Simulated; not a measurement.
# Na2O8V2Ca2, r2SCAN: a self-consistent calculation at fixed positions

Program: an electronic-structure code (development build), plane waves with its own PAW datasets. The cell is strained, with displaced atoms. It was generated, and needn't be a real material.

## Input

Lengths are in Å, energies in eV and positions fractional. Keys for the starting density, mixing and convergence are left out.

```yaml
crystal:
  lattice:
    - [3.00134087, 4.72347395, 0.0181605]
    - [2.94106264, -4.68530751, -0.08156227]
    - [0.07707751, -0.07676121, -7.10208607]
  atoms:
    - { symbol: Na, position: [0.50285782, 0.48745212, 0.99863278] }
    - { symbol: Na, position: [0.51917439, 0.52155505, 0.51089436] }
    - { symbol: O, position: [0.23712567, 0.7467453, 0.44121776] }
    - { symbol: O, position: [0.75400424, 0.23834762, 0.94093747] }
    - { symbol: O, position: [0.74239134, 0.25302243, 0.5677452] }
    - { symbol: O, position: [0.25156326, 0.74093239, 0.06366662] }
    - { symbol: O, position: [0.72026457, 0.83580302, 0.74899973] }
    - { symbol: O, position: [0.2884253, 0.17223781, 0.23577375] }
    - { symbol: O, position: [0.82058795, 0.71677081, 0.24906926] }
    - { symbol: O, position: [0.17577433, 0.28088595, 0.7555267] }
    - { symbol: V, position: [0.83925982, 0.14989448, 0.75502178] }
    - { symbol: V, position: [0.14588345, 0.84376944, 0.24877609] }
    - { symbol: Ca, position: [0.17681493, 0.84031044, 0.74642414] }
    - { symbol: Ca, position: [0.81776378, 0.18547755, 0.24797304] }
kpoints:
  mp_grid: { grid: [4, 4, 3], shift: [0.5, 0.0, 0.0] }
magnetization:
  spin_polarized: false
scf:
  occupations: { method: fermi_dirac }
  lower_state_search: "off"
hamiltonian:
  pseudopotentials: { kind: paw }
  xc: r2scan
basis:
  ecutwfc: 500
```

## Result

- Free energy: -17019.1885 eV per cell, -1215.6563 eV per atom (its zero depends on the PAW datasets)
- Energy extrapolated to zero smearing: -17019.1885 eV per cell
- Valence electrons: 112
- k-points at the start of the run: 24
- Spin: not polarised

Electrons near each atom are the smooth valence density's integral over a sphere (radii in Å: Na 1.40, O 0.95, V 1.40, Ca 1.40). The spheres may overlap, only waves up to 11 Å⁻¹ are summed, and the values aren't ionic charges.

| Atom | Electrons |
|---|---|
| Na 1 | 8.36 |
| Na 2 | 8.34 |
| O 3 | 5.85 |
| O 4 | 5.93 |
| O 5 | 5.85 |
| O 6 | 5.79 |
| O 7 | 5.90 |
| O 8 | 5.80 |
| O 9 | 5.80 |
| O 10 | 5.76 |
| V 11 | 16.56 |
| V 12 | 16.06 |
| Ca 13 | 8.38 |
| Ca 14 | 8.36 |

Long-wave Fourier components of the smooth valence density, as its integral over the cell times exp(-iG·r), in electrons:

| h k l | d, Å | Re | Im |
|---|---|---|---|
| 0 0 1 | 7.100 | 1.19 | 0.80 |
| 1 0 0 | 5.053 | 5.80 | 1.80 |
| 0 1 0 | 4.993 | 6.69 | -0.08 |
| 1 -1 0 | 4.703 | -5.57 | -1.45 |
| 0 1 1 | 4.143 | 13.7 | -1.41 |
| 1 0 1 | 4.130 | -12.5 | -1.71 |
| 1 0 -1 | 4.104 | 12.5 | 0.04 |
| 0 1 -1 | 4.028 | -12.5 | -4.02 |
| 1 -1 -1 | 3.961 | 20.9 | -0.26 |
| 1 -1 1 | 3.882 | -20.1 | 1.81 |
| 0 0 2 | 3.550 | -22.2 | -2.17 |
| 1 1 0 | 2.970 | 41.1 | 0.40 |
| 0 1 2 | 2.935 | -29.9 | 1.60 |
| 1 0 2 | 2.914 | -29.6 | 1.71 |

This state isn't known to be the ground state.
